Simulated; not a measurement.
# CdCe, r2SCAN: a self-consistent calculation at fixed positions

Program: an electronic-structure code (development build), plane waves with its own PAW datasets. The cell is a known structure type with other elements put in, then strained and with its atoms displaced. It was generated, and needn't be a real material.

## Input

Lengths are in Å, energies in eV and positions fractional. Keys for the starting density, mixing and convergence are left out.

```yaml
crystal:
  lattice:
    - [3.742761, 0.028983, -0.089046]
    - [0.028983, 3.83034, -0.031962]
    - [-0.089046, -0.031962, 3.640866]
  atoms:
    - { symbol: Cd, position: [0.981493, 0.917575, 0.070946] }
    - { symbol: Ce, position: [0.507103, 0.501814, 0.496139] }
kpoints:
  mp_grid: { grid: [5, 5, 5], shift: [0.0, 0.0, 0.5] }
magnetization:
  spin_polarized: false
scf:
  occupations: { method: fermi_dirac, width: 0.1178 }
  lower_state_search: standard
hamiltonian:
  pseudopotentials: { kind: paw }
  xc: r2scan
basis:
  ecutwfc: 500
```

## Result

- Free energy: -14857.8241 eV per cell, -7428.9120 eV per atom (its zero depends on the PAW datasets)
- Energy extrapolated to zero smearing: -14857.6926 eV per cell
- Valence electrons: 32
- k-points at the start of the run: 63
- Spin: not polarised

Electrons near each atom are the smooth valence density's integral over a sphere (radii in Å: Cd 1.40, Ce 1.40). The spheres may overlap, only waves up to 11 Å⁻¹ are summed, and the values aren't ionic charges.

| Atom | Electrons |
|---|---|
| Cd 1 | 18.96 |
| Ce 2 | 9.37 |

Long-wave Fourier components of the smooth valence density, as its integral over the cell times exp(-iG·r), in electrons:

| h k l | d, Å | Re | Im |
|---|---|---|---|
| 0 1 0 | 3.830 | 7.09 | 7.80 |
| 1 0 0 | 3.739 | 9.04 | 2.06 |
| 0 0 1 | 3.637 | 7.67 | -6.70 |
| 1 1 0 | 2.695 | 13.7 | 7.14 |
| 1 0 -1 | 2.672 | 14.0 | 6.32 |
| 0 1 -1 | 2.659 | 10.5 | 9.96 |
| 1 -1 0 | 2.656 | 14.8 | -4.92 |
| 0 1 1 | 2.616 | 15.5 | 0.92 |
| 1 0 1 | 2.547 | 14.4 | -3.90 |
| 1 1 -1 | 2.215 | 2.51 | 9.27 |
| 1 -1 -1 | 2.168 | 7.91 | 0.57 |
| 1 -1 1 | 2.122 | 4.49 | -7.34 |
| 1 1 1 | 2.119 | 7.65 | 1.89 |
| 0 2 0 | 1.915 | 5.64 | 7.42 |

This state isn't known to be the ground state.
